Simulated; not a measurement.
# LiIrF6, r2SCAN: a self-consistent calculation at fixed positions

Program: an electronic-structure code (development build), plane waves with its own PAW datasets. The cell is a slab in vacuum. It was generated, and needn't be a real material.

## Input

Lengths are in Å, energies in eV and positions fractional. Keys for the starting density, mixing and convergence are left out.

```yaml
crystal:
  lattice:
    - [5.051899, 0.0, 0.0]
    - [2.710307, 4.522732, 0.0]
    - [0.0, 0.0, 13.122737]
  atoms:
    - { symbol: Li, position: [0.579077, 0.5649, 0.07158] }
    - { symbol: Ir, position: [0.255304, 0.197539, 0.206613] }
    - { symbol: F, position: [0.82199, 0.789975, 0.007625] }
    - { symbol: F, position: [0.642167, 0.986987, 0.249357] }
    - { symbol: F, position: [0.24956, 0.853588, 0.142979] }
    - { symbol: F, position: [0.310037, 0.336004, 0.111685] }
    - { symbol: F, position: [0.813564, 0.443796, 0.178901] }
    - { symbol: F, position: [0.222291, 0.504326, 0.292777] }
kpoints:
  mp_grid: { grid: [4, 4, 1], shift: [0.0, 0.0, 0.0] }
magnetization:
  spin_polarized: false
scf:
  occupations: { method: fermi_dirac }
  lower_state_search: "off"
hamiltonian:
  pseudopotentials: { kind: paw }
  xc: r2scan
basis:
  ecutwfc: 500
```

## Result

- Free energy: -17004.1356 eV per cell, -2125.5169 eV per atom (its zero depends on the PAW datasets)
- Energy extrapolated to zero smearing: -17003.9570 eV per cell
- Valence electrons: 62
- k-points at the start of the run: 10
- Spin: not polarised

Electrons near each atom are the smooth valence density's integral over a sphere (radii in Å: Li 1.40, Ir 1.40, F 0.96). The spheres may overlap, only waves up to 11 Å⁻¹ are summed, and the values aren't ionic charges.

| Atom | Electrons |
|---|---|
| Li 1 | 3.58 |
| Ir 2 | 17.86 |
| F 3 | 6.55 |
| F 4 | 6.79 |
| F 5 | 6.71 |
| F 6 | 7.15 |
| F 7 | 6.76 |
| F 8 | 6.70 |

Long-wave Fourier components of the smooth valence density, as the integral over the cell of the density times exp(-iG·r), in electrons:

| h k l | d, Å | Re | Im |
|---|---|---|---|
| 0 0 1 | 13.123 | 24.7 | -46.9 |
| 0 0 2 | 6.561 | -21.2 | -25.1 |
| 0 1 0 | 4.523 | -1.66 | -6.55 |
| 1 1 0 | 4.486 | -20.0 | 4.51 |
| 0 0 3 | 4.374 | -13.0 | 9.59 |
| 1 0 0 | 4.333 | -2.07 | -13.0 |
| 0 1 1 | 4.276 | -11.1 | 3.17 |
| 0 1 -1 | 4.276 | 11.5 | 0.71 |
| 1 1 1 | 4.245 | -5.45 | 13.5 |
| 1 1 -1 | 4.245 | -7.64 | -16.3 |
| 1 0 1 | 4.115 | -15.1 | 2.40 |
| 1 0 -1 | 4.115 | 15.4 | -3.96 |
| 0 1 2 | 3.724 | -7.58 | 14.3 |
| 0 1 -2 | 3.724 | 5.19 | 14.4 |

This state isn't known to be the ground state.
